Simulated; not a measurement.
# Cs2Ni2Cl6, r2SCAN: a self-consistent calculation at fixed positions

Program: an electronic-structure code (development build), plane waves with its own PAW datasets. The cell is disordered. It was generated, and needn't be a real material.

## Input

Lengths are in Å, energies in eV and positions fractional. Keys for the starting density, mixing and convergence are left out.

```yaml
crystal:
  lattice:
    - [6.059319, 0.592458, -0.025662]
    - [0.235849, 6.896796, 2.077464]
    - [-0.794913, 1.159507, 6.67598]
  atoms:
    - { symbol: Cs, position: [0.342023, 0.052741, 0.352449] }
    - { symbol: Cs, position: [0.371802, 0.412024, 0.69075] }
    - { symbol: Ni, position: [0.929855, 0.17848, 0.893529] }
    - { symbol: Ni, position: [0.878326, 0.601486, 0.304878] }
    - { symbol: Cl, position: [0.942377, 0.466197, 0.022229] }
    - { symbol: Cl, position: [0.775618, 0.236491, 0.489085] }
    - { symbol: Cl, position: [0.29864, 0.914215, 0.875611] }
    - { symbol: Cl, position: [0.887781, 0.8479, 0.481951] }
    - { symbol: Cl, position: [0.853179, 0.87282, 0.819312] }
    - { symbol: Cl, position: [0.369669, 0.555467, 0.158674] }
kpoints:
  mp_grid: { grid: [3, 3, 3], shift: [0.5, 0.0, 0.0] }
magnetization:
  spin_polarized: false
scf:
  occupations: { method: fermi_dirac }
  lower_state_search: "off"
hamiltonian:
  pseudopotentials: { kind: paw }
  xc: r2scan
basis:
  ecutwfc: 500
```

## Result

- Free energy: -29566.5536 eV per cell, -2956.6554 eV per atom (its zero depends on the PAW datasets)
- Energy extrapolated to zero smearing: -29566.3386 eV per cell
- Valence electrons: 96
- k-points at the start of the run: 14
- Spin: not polarised

Electrons near each atom are the smooth valence density's integral over a sphere (radii in Å: Cs 1.40, Ni 1.38, Cl 1.28). The spheres may overlap, only waves up to 11 Å⁻¹ are summed, and the values aren't ionic charges.

| Atom | Electrons |
|---|---|
| Cs 1 | 6.71 |
| Cs 2 | 6.68 |
| Ni 3 | 16.95 |
| Ni 4 | 16.92 |
| Cl 5 | 6.19 |
| Cl 6 | 6.18 |
| Cl 7 | 6.18 |
| Cl 8 | 6.22 |
| Cl 9 | 6.18 |
| Cl 10 | 6.17 |

Long-wave Fourier components of the smooth valence density, as its integral over the cell times exp(-iG·r), in electrons:

| h k l | d, Å | Re | Im |
|---|---|---|---|
| 0 1 0 | 6.350 | -3.69 | -3.67 |
| 0 0 1 | 6.026 | 5.11 | -1.85 |
| 1 0 0 | 5.945 | 27.5 | 14.8 |
| 0 1 1 | 5.944 | 16.8 | 11.7 |
| 1 1 0 | 4.822 | -1.08 | -5.48 |
| 1 0 -1 | 4.667 | 5.12 | -5.54 |
| 1 1 1 | 4.209 | 9.12 | 8.14 |
| 1 -1 -1 | 4.197 | 18.8 | 10.9 |
| 1 -1 0 | 3.978 | -0.74 | -2.07 |
| 1 0 1 | 3.899 | 11.7 | -4.00 |
| 0 1 -1 | 3.618 | -11.6 | -26.0 |
| 0 2 1 | 3.565 | -17.7 | -14.5 |
| 1 1 -1 | 3.437 | 10.7 | -33.2 |
| 0 1 2 | 3.392 | 13.6 | 3.46 |

This state isn't known to be the ground state.
